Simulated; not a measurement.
# TeO2La2, a composed functional: a self-consistent calculation at fixed positions

Program: an electronic-structure code (development build), plane waves with its own PAW datasets. The cell is a known structure type with other elements put in, then strained and with its atoms displaced. It was generated, and needn't be a real material.

## Input

Lengths are in Å, energies in eV and positions fractional. Keys for the starting density, mixing and convergence are left out.

```yaml
crystal:
  lattice:
    - [-0.017895, 3.916817, -0.000474]
    - [3.892793, -0.017895, 0.014788]
    - [1.91407, 1.95021, -6.196758]
  atoms:
    - { symbol: Te, position: [0.012305, 0.08598, 0.941443] }
    - { symbol: O, position: [0.208467, 0.722188, 0.495398] }
    - { symbol: O, position: [0.735666, 0.219058, 0.522821] }
    - { symbol: La, position: [0.457174, 0.342487, 0.298015] }
    - { symbol: La, position: [0.67992, 0.629552, 0.714844] }
kpoints:
  mp_grid: { grid: [5, 5, 3], shift: [0.0, 0.5, 0.0] }
magnetization:
  spin_polarized: false
scf:
  occupations: { method: fermi_dirac }
  lower_state_search: "off"
hamiltonian:
  pseudopotentials: { kind: paw }
  xc: { exchange: { pbe: 0.33, rpw86: 0.67 }, correlation: vwn5 }
basis:
  ecutwfc: 420
```

## Result

- Free energy: -20946.7618 eV per cell, -4189.3524 eV per atom (its zero depends on the PAW datasets)
- Energy extrapolated to zero smearing: -20946.7618 eV per cell
- Valence electrons: 50
- k-points at the start of the run: 38
- Spin: not polarised

Electrons near each atom are the smooth valence density's integral over a sphere (radii in Å: Te 1.40, O 0.95, La 1.40). The spheres may overlap, only waves up to 11 Å⁻¹ are summed, and the values aren't ionic charges.

| Atom | Electrons |
|---|---|
| Te 1 | 14.53 |
| O 2 | 5.81 |
| O 3 | 5.86 |
| La 4 | 8.48 |
| La 5 | 8.60 |

Long-wave Fourier components of the smooth valence density, as the integral over the cell of the density times exp(-iG·r), in electrons:

| h k l | d, Å | Re | Im |
|---|---|---|---|
| 0 0 1 | 6.204 | -2.68 | 5.91 |
| 1 0 1 | 3.735 | 4.83 | 5.17 |
| 1 0 0 | 3.735 | 4.36 | 2.87 |
| 0 1 0 | 3.722 | 2.90 | -6.34 |
| 0 1 1 | 3.706 | 5.23 | -2.23 |
| 0 0 2 | 3.102 | 8.99 | 6.13 |
| 0 1 -1 | 2.845 | 11.6 | -6.44 |
| 1 0 2 | 2.844 | 15.9 | 2.10 |
| 1 0 -1 | 2.844 | 13.9 | -6.12 |
| 0 1 2 | 2.824 | 14.3 | 1.62 |
| 1 -1 0 | 2.774 | 5.23 | 0.55 |
| 1 1 1 | 2.748 | 6.61 | -7.28 |
| 1 -1 1 | 2.537 | 11.1 | 6.82 |
| 1 -1 -1 | 2.527 | 15.8 | 1.29 |

This state isn't known to be the ground state.
